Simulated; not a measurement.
# O6Te2, PBE0: a self-consistent calculation at fixed positions

Program: an electronic-structure code (development build), plane waves with its own PAW datasets. The cell matches entry 1535876 of the Crystallography Open Database, at 0.963 times its volume per atom.

## Input

Lengths are in Å, energies in eV and positions fractional. Keys for the starting density, mixing and convergence are left out.

```yaml
crystal:
  lattice:
    - [5.11581996, 0.0, 0.0]
    - [2.83031258, 4.26156691, 0.0]
    - [2.83031258, 1.51791711, 3.98207327]
  atoms:
    - { symbol: O, position: [0.85, 0.65, 0.25] }
    - { symbol: O, position: [0.25, 0.85, 0.65] }
    - { symbol: O, position: [0.65, 0.25, 0.85] }
    - { symbol: O, position: [0.15, 0.35, 0.75] }
    - { symbol: O, position: [0.75, 0.15, 0.35] }
    - { symbol: O, position: [0.35, 0.75, 0.15] }
    - { symbol: Te, position: [0.0, 0.0, 0.0] }
    - { symbol: Te, position: [0.5, 0.5, 0.5] }
kpoints:
  mp_grid: { grid: [3, 3, 3], shift: [0, 0, 0] }
magnetization:
  spin_polarized: false
scf:
  occupations: { method: fermi_dirac }
hamiltonian:
  pseudopotentials: { kind: paw }
  xc: pbe0
basis:
  ecutwfc: 420
```

## Result

The hybrid ran on the mesh above. Its free energy and density were then corrected to a 5×5×5 mesh, by adding the change that a PBE run showed between the two meshes.

- Free energy: -17360.7321 eV per cell, -2170.0915 eV per atom (its zero depends on the PAW datasets)
- Valence electrons: 68
- k-points at the start of the run: 6
- Spin: not polarised

Electrons near each atom are the smooth valence density's integral over a sphere (radii in Å: O 0.95, Te 1.40). The spheres may overlap, only waves up to 11 Å⁻¹ are summed, and the values aren't ionic charges.

| Atom | Electrons |
|---|---|
| O 1 | 6.02 |
| O 2 | 6.02 |
| O 3 | 6.02 |
| O 4 | 6.02 |
| O 5 | 6.02 |
| O 6 | 6.02 |
| Te 7 | 16.27 |
| Te 8 | 16.27 |

Long-wave Fourier components of the smooth valence density, as its integral over the cell times exp(-iG·r), in electrons:

| h k l | d, Å | Re | Im |
|---|---|---|---|
| 1 1 0 | 3.509 | 26.3 | 0.00 |
| 0 1 1 | 3.509 | 26.3 | 0.00 |
| 1 0 1 | 3.509 | 26.3 | 0.00 |
| 1 1 2 | 2.550 | 10.7 | 0.00 |
| 1 2 1 | 2.550 | 10.7 | 0.00 |
| 2 1 1 | 2.550 | 10.7 | 0.00 |
| 0 1 -1 | 2.418 | 4.96 | 0.00 |
| 1 0 -1 | 2.418 | 4.96 | 0.00 |
| 1 -1 0 | 2.418 | 4.96 | 0.00 |
| 2 2 2 | 2.143 | -7.11 | 0.00 |
| 1 0 2 | 2.106 | -14.1 | 0.00 |
| 0 1 2 | 2.106 | 14.1 | 0.00 |
| 2 0 1 | 2.106 | 14.1 | 0.00 |
| 2 1 0 | 2.106 | -14.1 | 0.00 |

This state isn't known to be the ground state.
